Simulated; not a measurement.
# Sn8Ge4B, r2SCAN: a self-consistent calculation at fixed positions

Program: an electronic-structure code (development build), plane waves with its own PAW datasets. The cell is a crystal's, with a point defect. It was generated, and needn't be a real material.

## Input

Lengths are in Å, energies in eV and positions fractional. Keys for the starting density, mixing and convergence are left out.

```yaml
crystal:
  lattice:
    - [4.227792, -0.025749, -0.009483]
    - [2.17242, -7.891155, -4.20532]
    - [0.018609, 0.011409, -8.423384]
  atoms:
    - { symbol: Sn, position: [0.446342, 0.092334, 0.342835] }
    - { symbol: Sn, position: [0.441224, 0.106923, 0.819452] }
    - { symbol: Sn, position: [0.511107, 0.892584, 0.177712] }
    - { symbol: Sn, position: [0.556231, 0.895376, 0.681721] }
    - { symbol: Sn, position: [0.756348, 0.506563, 0.140077] }
    - { symbol: Sn, position: [0.737408, 0.502257, 0.625678] }
    - { symbol: Sn, position: [0.268483, 0.502921, 0.390404] }
    - { symbol: Sn, position: [0.223482, 0.499798, 0.889199] }
    - { symbol: Ge, position: [0.103394, 0.789251, 0.476961] }
    - { symbol: Ge, position: [0.085361, 0.791656, 0.979304] }
    - { symbol: Ge, position: [0.929351, 0.18641, 0.034129] }
    - { symbol: Ge, position: [0.900639, 0.188351, 0.535414] }
    - { symbol: B, position: [0.996596, 0.068289, 0.822835] }
kpoints:
  mp_grid: { grid: [5, 3, 3], shift: [0.5, 0.5, 0.5] }
magnetization:
  spin_polarized: false
scf:
  occupations: { method: fermi_dirac, width: 0.0157 }
  lower_state_search: "off"
hamiltonian:
  pseudopotentials: { kind: paw }
  xc: r2scan
basis:
  ecutwfc: 500
```

## Result

- Free energy: -65667.6796 eV per cell, -5051.3600 eV per atom (its zero depends on the PAW datasets)
- Energy extrapolated to zero smearing: -65667.6762 eV per cell
- Valence electrons: 171
- k-points at the start of the run: 23
- Spin: not polarised

Electrons near each atom are the smooth valence density's integral over a sphere (radii in Å: Sn 1.40, Ge 1.40, B 1.15). The spheres may overlap, only waves up to 11 Å⁻¹ are summed, and the values aren't ionic charges.

| Atom | Electrons |
|---|---|
| Sn 1 | 12.36 |
| Sn 2 | 12.70 |
| Sn 3 | 12.31 |
| Sn 4 | 12.41 |
| Sn 5 | 12.22 |
| Sn 6 | 12.24 |
| Sn 7 | 12.26 |
| Sn 8 | 12.21 |
| Ge 9 | 12.75 |
| Ge 10 | 12.91 |
| Ge 11 | 12.75 |
| Ge 12 | 12.93 |
| B 13 | 3.03 |

Long-wave Fourier components of the smooth valence density, as its integral over the cell times exp(-iG·r), in electrons:

| h k l | d, Å | Re | Im |
|---|---|---|---|
| 0 1 0 | 7.883 | 8.77 | 1.80 |
| 0 0 1 | 7.438 | -1.01 | 2.62 |
| 0 1 1 | 7.421 | 3.96 | 3.47 |
| 0 1 -1 | 4.465 | -1.89 | -2.32 |
| 0 2 1 | 4.453 | 0.73 | 0.41 |
| 0 1 2 | 4.212 | -2.19 | 1.95 |
| 1 1 0 | 4.096 | -1.58 | -2.89 |
| 1 0 0 | 4.071 | 1.22 | -3.71 |
| 0 2 0 | 3.942 | 16.9 | -7.24 |
| 1 1 1 | 3.785 | -5.69 | -2.57 |
| 1 0 -1 | 3.772 | 8.14 | -4.24 |
| 0 0 2 | 3.719 | 18.7 | -0.58 |
| 0 2 2 | 3.710 | -16.1 | -1.30 |
| 1 2 1 | 3.425 | 3.44 | -2.18 |

This state isn't known to be the ground state.
